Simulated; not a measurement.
# Li4N4O12, PBE: a self-consistent calculation at fixed positions

Program: an electronic-structure code (development build), plane waves with its own PAW datasets. The cell is a slab in vacuum. It was generated, and needn't be a real material.

## Input

Lengths are in Å, energies in eV and positions fractional. Keys for the starting density, mixing and convergence are left out.

```yaml
crystal:
  lattice:
    - [4.681397, 0.0, 0.0]
    - [-2.28777, 3.934672, 0.0]
    - [0.0, 0.0, 19.354588]
  atoms:
    - { symbol: Li, position: [0.976643, 0.018666, 0.030179] }
    - { symbol: Li, position: [0.680658, 0.387398, 0.294101] }
    - { symbol: Li, position: [0.350832, 0.705057, 0.16632] }
    - { symbol: Li, position: [0.101381, 0.103093, 0.435241] }
    - { symbol: "N", position: [0.038538, 0.066193, 0.226031] }
    - { symbol: "N", position: [0.736721, 0.463495, 0.500015] }
    - { symbol: "N", position: [0.664558, 0.408592, 0.100915] }
    - { symbol: "N", position: [0.378621, 0.784346, 0.362996] }
    - { symbol: O, position: [0.52856, 0.072908, 0.230933] }
    - { symbol: O, position: [0.240321, 0.424004, 0.497031] }
    - { symbol: O, position: [0.043943, 0.536286, 0.225227] }
    - { symbol: O, position: [0.743101, 0.926439, 0.500202] }
    - { symbol: O, position: [0.52905, 0.610046, 0.228975] }
    - { symbol: O, position: [0.276154, 0.988808, 0.499511] }
    - { symbol: O, position: [0.161908, 0.371898, 0.093618] }
    - { symbol: O, position: [0.866266, 0.728532, 0.366817] }
    - { symbol: O, position: [0.638127, 0.912828, 0.106031] }
    - { symbol: O, position: [0.350909, 0.305901, 0.360641] }
    - { symbol: O, position: [0.149406, 0.869954, 0.104351] }
    - { symbol: O, position: [0.874471, 0.221752, 0.362512] }
kpoints:
  mp_grid: { grid: [5, 5, 1], shift: [0.5, 0.0, 0.0] }
magnetization:
  spin_polarized: false
scf:
  occupations: { method: cold, width: 0.0377 }
  lower_state_search: "off"
hamiltonian:
  pseudopotentials: { kind: paw }
  xc: pbe
basis:
  ecutwfc: 420
```

## Result

- Free energy: -9101.2904 eV per cell, -455.0645 eV per atom (its zero depends on the PAW datasets)
- Energy extrapolated to zero smearing: -9101.2902 eV per cell
- Valence electrons: 104
- k-points at the start of the run: 13
- Spin: not polarised

Electrons near each atom are the smooth valence density's integral over a sphere (radii in Å: Li 1.40, N 1.02, O 0.95). The spheres may overlap, only waves up to 11 Å⁻¹ are summed, and the values aren't ionic charges.

| Atom | Electrons |
|---|---|
| Li 1 | 3.33 |
| Li 2 | 4.74 |
| Li 3 | 6.66 |
| Li 4 | 5.56 |
| N 5 | 3.96 |
| N 6 | 3.94 |
| N 7 | 4.00 |
| N 8 | 3.96 |
| O 9 | 5.25 |
| O 10 | 5.18 |
| O 11 | 5.26 |
| O 12 | 5.15 |
| O 13 | 5.27 |
| O 14 | 5.19 |
| O 15 | 5.26 |
| O 16 | 5.21 |
| O 17 | 5.28 |
| O 18 | 5.26 |
| O 19 | 5.24 |
| O 20 | 5.21 |

Long-wave Fourier components of the smooth valence density, as the integral over the cell of the density times exp(-iG·r), in electrons:

| h k l | d, Å | Re | Im |
|---|---|---|---|
| 0 0 1 | 19.355 | -15.4 | -60.7 |
| 0 0 2 | 9.677 | 4.73 | -5.38 |
| 0 0 3 | 6.452 | -18.4 | -14.5 |
| 0 0 4 | 4.839 | 2.49 | -5.61 |
| 1 0 0 | 4.047 | 0.72 | -3.06 |
| 1 -1 0 | 3.999 | 4.29 | 4.82 |
| 1 0 1 | 3.961 | -0.14 | 0.86 |
| 1 0 -1 | 3.961 | 1.39 | -1.88 |
| 0 1 0 | 3.935 | 2.36 | -1.25 |
| 1 -1 1 | 3.917 | -2.00 | 3.12 |
| 1 -1 -1 | 3.917 | -7.72 | 1.07 |
| 0 0 5 | 3.871 | -16.2 | 0.45 |
| 0 1 1 | 3.856 | 0.16 | 5.30 |
| 0 1 -1 | 3.856 | -0.13 | 2.29 |

This state isn't known to be the ground state.
